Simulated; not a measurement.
# I2Na5SNi, revPBE +U: a self-consistent calculation at fixed positions

Program: an electronic-structure code (development build), plane waves with its own PAW datasets. The cell is a known structure type with other elements put in, at an estimated volume. It was generated, and needn't be a real material.

## Input

Lengths are in Å, energies in eV and positions fractional. Keys for the starting density, mixing and convergence are left out.

```yaml
crystal:
  lattice:
    - [5.25523261, 0.0, 0.0]
    - [0.0, 5.25523261, 0.0]
    - [0.0, 0.0, 9.3378305]
  atoms:
    - { symbol: I, position: [0.0, 0.0, 0.2191] }
    - { symbol: I, position: [0.0, 0.0, 0.7809] }
    - { symbol: Na, position: [0.0, 0.5, 0.2575] }
    - { symbol: Na, position: [0.5, 0.0, 0.2575] }
    - { symbol: Na, position: [0.0, 0.5, 0.7425] }
    - { symbol: Na, position: [0.5, 0.0, 0.7425] }
    - { symbol: S, position: [0.5, 0.5, 0.5] }
    - { symbol: Na, position: [0.0, 0.0, 0.5] }
    - { symbol: Ni, position: [0.0, 0.0, 0.0], spin: 2.0 }
kpoints:
  mp_grid: { grid: [4, 4, 2], shift: [0.5, 0.5, 0.5] }
magnetization:
  spin_polarized: true
scf:
  occupations: { method: gaussian, width: 0.055 }
  lower_state_search: "off"
hamiltonian:
  pseudopotentials: { kind: paw }
  xc: revpbe
  hubbard:
    projectors: all-electron-ortho-atomic
    sites: [{ species: Ni, l: d, u: 3.65, j: 0.83 }]
basis:
  ecutwfc: 420
```

## Result

- Free energy: -29226.1435 eV per cell, -3247.3493 eV per atom (its zero depends on the PAW datasets)
- Energy extrapolated to zero smearing: -29226.1397 eV per cell
- Valence electrons: 103
- k-points at the start of the run: 3
- Spin: collinear, with every site's spin moment under 0.01 μB

Electrons near each atom are the smooth valence density's integral over a sphere (radii in Å: I 1.40, Na 1.40, S 1.32, Ni 1.38). The spheres may overlap, only waves up to 11 Å⁻¹ are summed, and the values aren't ionic charges.

| Atom | Electrons |
|---|---|
| I 1 | 15.69 |
| I 2 | 15.69 |
| Na 3 | 8.37 |
| Na 4 | 8.37 |
| Na 5 | 8.37 |
| Na 6 | 8.37 |
| S 7 | 5.10 |
| Na 8 | 8.40 |
| Ni 9 | 18.64 |

Eigenvalues of the Hubbard occupation matrices (spin up; spin down):

- Ni 9 3d: 0.86 0.95 0.95 0.97 0.97; 0.88 0.95 0.95 0.96 0.97

Long-wave Fourier components of the smooth valence density, as its integral over the cell times exp(-iG·r), in electrons:

| h k l | d, Å | Re | Im |
|---|---|---|---|
| 0 0 1 | 9.338 | 7.82 | 0.00 |
| 0 1 0 | 5.255 | 47.4 | 0.00 |
| 1 0 0 | 5.255 | 47.4 | 0.00 |
| 0 0 2 | 4.669 | -26.9 | 0.00 |
| 0 1 1 | 4.580 | 17.9 | 0.00 |
| 0 1 -1 | 4.580 | 17.9 | 0.00 |
| 1 0 1 | 4.580 | 17.9 | 0.00 |
| 1 0 -1 | 4.580 | 17.9 | 0.00 |
| 1 1 0 | 3.716 | 21.1 | 0.00 |
| 1 -1 0 | 3.716 | 21.1 | 0.00 |
| 0 1 2 | 3.490 | -2.99 | 0.00 |
| 0 1 -2 | 3.490 | -2.99 | 0.00 |
| 1 0 2 | 3.490 | -2.99 | 0.00 |
| 1 0 -2 | 3.490 | -2.99 | 0.00 |

This state isn't known to be the ground state.
